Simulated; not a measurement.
# Sb2YbMg2, r2SCAN +U: a self-consistent calculation at fixed positions

Program: an electronic-structure code (development build), plane waves with its own PAW datasets. The cell matches entry 7222677 of the Crystallography Open Database, at 1.017 times its volume per atom.

## Input

Lengths are in Å, energies in eV and positions fractional. Keys for the starting density, mixing and convergence are left out.

```yaml
crystal:
  lattice:
    - [4.676883, 0.0, 0.0]
    - [-2.338441, 4.050301, 0.0]
    - [0.0, 0.0, 7.58359]
  atoms:
    - { symbol: Sb, position: [0.6667, 0.3333, 0.24529] }
    - { symbol: Sb, position: [0.3333, 0.6667, 0.75471] }
    - { symbol: Yb, position: [0.0, 0.0, 0.0] }
    - { symbol: Mg, position: [0.6667, 0.3333, 0.6317] }
    - { symbol: Mg, position: [0.3333, 0.6667, 0.3683] }
kpoints:
  mp_grid: { grid: [5, 5, 3], shift: [0.0, 0.0, 0.5] }
magnetization:
  spin_polarized: false
scf:
  occupations: { method: fermi_dirac }
hamiltonian:
  pseudopotentials: { kind: paw }
  xc: r2scan
  hubbard:
    projectors: all-electron-ortho-atomic
    sites: [{ species: Yb, l: f, u_eff: 2.73 }]
basis:
  ecutwfc: 500
```

## Result

- Free energy: -30661.0525 eV per cell, -6132.2105 eV per atom (its zero depends on the PAW datasets)
- Energy extrapolated to zero smearing: -30661.0501 eV per cell
- Valence electrons: 74
- k-points at the start of the run: 24
- Spin: not polarised

Electrons near each atom are the smooth valence density's integral over a sphere (radii in Å: Sb 1.40, Yb 1.40, Mg 1.40). The spheres may overlap, only waves up to 11 Å⁻¹ are summed, and the values aren't ionic charges.

| Atom | Electrons |
|---|---|
| Sb 1 | 13.30 |
| Sb 2 | 13.30 |
| Yb 3 | 22.01 |
| Mg 4 | 8.86 |
| Mg 5 | 8.86 |

Eigenvalues of the Hubbard occupation matrices (for one spin):

- Yb 3 4f: 1.00 1.00 1.00 1.00 1.00 1.00 1.00

Long-wave Fourier components of the smooth valence density, as its integral over the cell times exp(-iG·r), in electrons:

| h k l | d, Å | Re | Im |
|---|---|---|---|
| 0 0 1 | 7.584 | 10.5 | 0.00 |
| 0 1 0 | 4.050 | 0.02 | 0.00 |
| 1 0 0 | 4.050 | 0.02 | 0.00 |
| 0 0 2 | 3.792 | -4.01 | 0.00 |
| 0 1 1 | 3.573 | 14.8 | 0.00 |
| 0 1 -1 | 3.573 | 31.0 | 0.00 |
| 1 0 1 | 3.573 | 31.0 | 0.00 |
| 1 0 -1 | 3.573 | 14.8 | 0.00 |
| 1 -1 1 | 3.573 | 14.8 | 0.00 |
| 1 -1 -1 | 3.573 | 31.0 | 0.00 |
| 0 1 2 | 2.768 | 12.0 | 0.00 |
| 0 1 -2 | 2.768 | 37.1 | 0.00 |
| 1 0 2 | 2.768 | 37.1 | 0.00 |
| 1 0 -2 | 2.768 | 12.0 | 0.00 |

This state isn't known to be the ground state.
